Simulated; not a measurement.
# P6AuO2, PBE: a self-consistent calculation at fixed positions

Program: an electronic-structure code (development build), plane waves with its own PAW datasets. The cell is a known structure type with other elements put in, at an estimated volume. It was generated, and needn't be a real material.

## Input

Lengths are in Å, energies in eV and positions fractional. Keys for the starting density, mixing and convergence are left out.

```yaml
crystal:
  lattice:
    - [5.539851, 0.0, 0.0]
    - [-1.16444, 5.444616, 0.0]
    - [-0.067737, -1.14292, 5.498899]
  atoms:
    - { symbol: P, position: [0.0836, 0.7671, 0.6794] }
    - { symbol: P, position: [0.9164, 0.2329, 0.3206] }
    - { symbol: P, position: [0.3057, 0.9531, 0.2026] }
    - { symbol: P, position: [0.6943, 0.0469, 0.7974] }
    - { symbol: Au, position: [0.0, 0.0, 0.0] }
    - { symbol: O, position: [0.5392, 0.4276, 0.5536] }
    - { symbol: O, position: [0.4608, 0.5724, 0.4464] }
    - { symbol: P, position: [0.2282, 0.3219, 0.9101] }
    - { symbol: P, position: [0.7718, 0.6781, 0.0899] }
kpoints:
  mp_grid: { grid: [4, 4, 4], shift: [0.0, 0.5, 0.5] }
magnetization:
  spin_polarized: false
scf:
  occupations: { method: methfessel_paxton, width: 0.1213 }
  lower_state_search: "off"
hamiltonian:
  pseudopotentials: { kind: paw }
  xc: pbe
basis:
  ecutwfc: 420
```

## Result

- Free energy: -18798.2946 eV per cell, -2088.6994 eV per atom (its zero depends on the PAW datasets)
- Energy extrapolated to zero smearing: -18798.2936 eV per cell
- Valence electrons: 61
- k-points at the start of the run: 32
- Spin: not polarised

Electrons near each atom are the smooth valence density's integral over a sphere (radii in Å: P 1.39, Au 1.40, O 0.95). The spheres may overlap, only waves up to 11 Å⁻¹ are summed, and the values aren't ionic charges.

| Atom | Electrons |
|---|---|
| P 1 | 4.48 |
| P 2 | 4.48 |
| P 3 | 4.48 |
| P 4 | 4.48 |
| Au 5 | 19.60 |
| O 6 | 5.87 |
| O 7 | 5.87 |
| P 8 | 4.46 |
| P 9 | 4.46 |

Long-wave Fourier components of the smooth valence density, as its integral over the cell times exp(-iG·r), in electrons:

| h k l | d, Å | Re | Im |
|---|---|---|---|
| 0 0 1 | 5.499 | 11.0 | 0.00 |
| 1 0 0 | 5.409 | 10.2 | 0.00 |
| 0 1 0 | 5.331 | 10.7 | 0.00 |
| 0 1 -1 | 4.288 | 21.6 | 0.00 |
| 1 -1 0 | 4.287 | 21.2 | 0.00 |
| 1 0 -1 | 3.968 | 21.4 | 0.00 |
| 1 0 1 | 3.753 | 20.2 | 0.00 |
| 1 -1 1 | 3.596 | 10.7 | 0.00 |
| 0 1 1 | 3.489 | 21.0 | 0.00 |
| 1 1 0 | 3.443 | 20.1 | 0.00 |
| 1 -1 -1 | 3.200 | 7.48 | 0.00 |
| 1 1 -1 | 3.166 | 7.48 | 0.00 |
| 0 0 2 | 2.749 | 14.1 | 0.00 |
| 1 1 1 | 2.721 | -4.81 | 0.00 |

This state isn't known to be the ground state.
